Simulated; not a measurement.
# ThZn2, PBEsol: a self-consistent calculation at fixed positions

Program: an electronic-structure code (development build), plane waves with its own PAW datasets. The cell matches entry 1527750 of the Crystallography Open Database, at 1.027 times its volume per atom.

## Input

Lengths are in Å, energies in eV and positions fractional. Keys for the starting density, mixing and convergence are left out.

```yaml
crystal:
  lattice:
    - [4.236927, 0.0, 0.0]
    - [-2.118463, 3.669289, 0.0]
    - [0.0, 0.0, 4.206663]
  atoms:
    - { symbol: Th, position: [0.0, 0.0, 0.0] }
    - { symbol: Zn, position: [0.3333, 0.6667, 0.5] }
    - { symbol: Zn, position: [0.6666, 0.3333, 0.5] }
kpoints:
  mp_grid: { grid: [5, 5, 4], shift: [0.0, 0.0, 0.5] }
magnetization:
  spin_polarized: false
scf:
  occupations: { method: gaussian, width: 0.0127 }
  lower_state_search: "off"
hamiltonian:
  pseudopotentials: { kind: paw }
  xc: pbesol
basis:
  ecutwfc: 420
```

## Result

- Free energy: -19618.4326 eV per cell, -6539.4775 eV per atom (its zero depends on the PAW datasets)
- Energy extrapolated to zero smearing: -19618.4319 eV per cell
- Valence electrons: 36
- k-points at the start of the run: 18
- Spin: not polarised

Electrons near each atom are the smooth valence density's integral over a sphere (radii in Å: Th 1.40, Zn 1.40). The spheres may overlap, only waves up to 11 Å⁻¹ are summed, and the values aren't ionic charges.

| Atom | Electrons |
|---|---|
| Th 1 | 8.42 |
| Zn 2 | 11.56 |
| Zn 3 | 11.56 |

Long-wave Fourier components of the smooth valence density, as its integral over the cell times exp(-iG·r), in electrons:

| h k l | d, Å | Re | Im |
|---|---|---|---|
| 0 0 1 | 4.207 | -13.4 | 0.00 |
| 0 1 0 | 3.669 | -3.97 | 0.00 |
| 1 -1 0 | 3.669 | -3.98 | 0.00 |
| 1 0 0 | 3.669 | -3.98 | 0.00 |
| 0 1 1 | 2.765 | 11.1 | 0.00 |
| 0 1 -1 | 2.765 | 11.1 | 0.00 |
| 1 0 1 | 2.765 | 11.1 | 0.00 |
| 1 0 -1 | 2.765 | 11.1 | 0.00 |
| 1 -1 1 | 2.765 | 11.1 | 0.00 |
| 1 -1 -1 | 2.765 | 11.1 | 0.00 |
| 1 -2 0 | 2.119 | 14.6 | 0.00 |
| 1 1 0 | 2.119 | 14.6 | 0.00 |
| 2 -1 0 | 2.119 | 14.6 | 0.01 |
| 0 0 2 | 2.103 | 14.5 | 0.00 |

This state isn't known to be the ground state.
